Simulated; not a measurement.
# K4Br4, PBEsol: a self-consistent calculation at fixed positions

Program: an electronic-structure code (development build), plane waves with its own PAW datasets. The cell is a known structure type with other elements put in, at an estimated volume. It was generated, and needn't be a real material.

## Input

Lengths are in Å, energies in eV and positions fractional. Keys for the starting density, mixing and convergence are left out.

```yaml
crystal:
  lattice:
    - [8.790393, 0.0, 0.0]
    - [0.0, 5.000127, 0.0]
    - [0.0, 0.0, 6.068207]
  atoms:
    - { symbol: K, position: [0.803, 0.25, 0.035] }
    - { symbol: K, position: [0.697, 0.25, 0.535] }
    - { symbol: K, position: [0.303, 0.75, 0.465] }
    - { symbol: K, position: [0.197, 0.75, 0.965] }
    - { symbol: Br, position: [0.083, 0.25, 0.25] }
    - { symbol: Br, position: [0.417, 0.25, 0.75] }
    - { symbol: Br, position: [0.583, 0.75, 0.25] }
    - { symbol: Br, position: [0.917, 0.75, 0.75] }
kpoints:
  mp_grid: { grid: [2, 4, 3], shift: [0.0, 0.0, 0.0] }
magnetization:
  spin_polarized: false
scf:
  occupations: { method: fermi_dirac, width: 0.095 }
  lower_state_search: "off"
hamiltonian:
  pseudopotentials: { kind: paw }
  xc: pbesol
total_charge: -1
basis:
  ecutwfc: 420
```

## Result

- Free energy: -17014.9246 eV per cell, -2126.8656 eV per atom (its zero depends on the PAW datasets)
- Energy extrapolated to zero smearing: -17014.8839 eV per cell
- Valence electrons: 65
- k-points at the start of the run: 12
- Spin: not polarised

Electrons near each atom are the smooth valence density's integral over a sphere (radii in Å: K 1.40, Br 1.40). The spheres may overlap, only waves up to 11 Å⁻¹ are summed, and the values aren't ionic charges.

| Atom | Electrons |
|---|---|
| K 1 | 7.92 |
| K 2 | 7.92 |
| K 3 | 7.92 |
| K 4 | 7.92 |
| Br 5 | 6.14 |
| Br 6 | 6.14 |
| Br 7 | 6.14 |
| Br 8 | 6.14 |

Long-wave Fourier components of the smooth valence density, as its integral over the cell times exp(-iG·r), in electrons:

| h k l | d, Å | Re | Im |
|---|---|---|---|
| 1 0 1 | 4.994 | 8.86 | 0.00 |
| 1 0 -1 | 4.994 | 8.86 | 0.00 |
| 2 0 0 | 4.395 | -10.8 | 0.00 |
| 1 1 0 | 4.346 | 15.1 | 0.00 |
| 1 -1 0 | 4.346 | -15.1 | 0.00 |
| 2 0 1 | 3.560 | -10.0 | 0.00 |
| 2 0 -1 | 3.560 | 10.0 | 0.00 |
| 1 1 1 | 3.533 | -14.6 | 0.00 |
| 1 1 -1 | 3.533 | 14.6 | 0.00 |
| 1 -1 1 | 3.533 | 14.6 | 0.00 |
| 1 -1 -1 | 3.533 | -14.6 | 0.00 |
| 0 0 2 | 3.034 | 6.62 | 0.00 |
| 2 1 1 | 2.900 | 11.7 | 0.00 |
| 2 1 -1 | 2.900 | 11.7 | 0.00 |

This state isn't known to be the ground state.
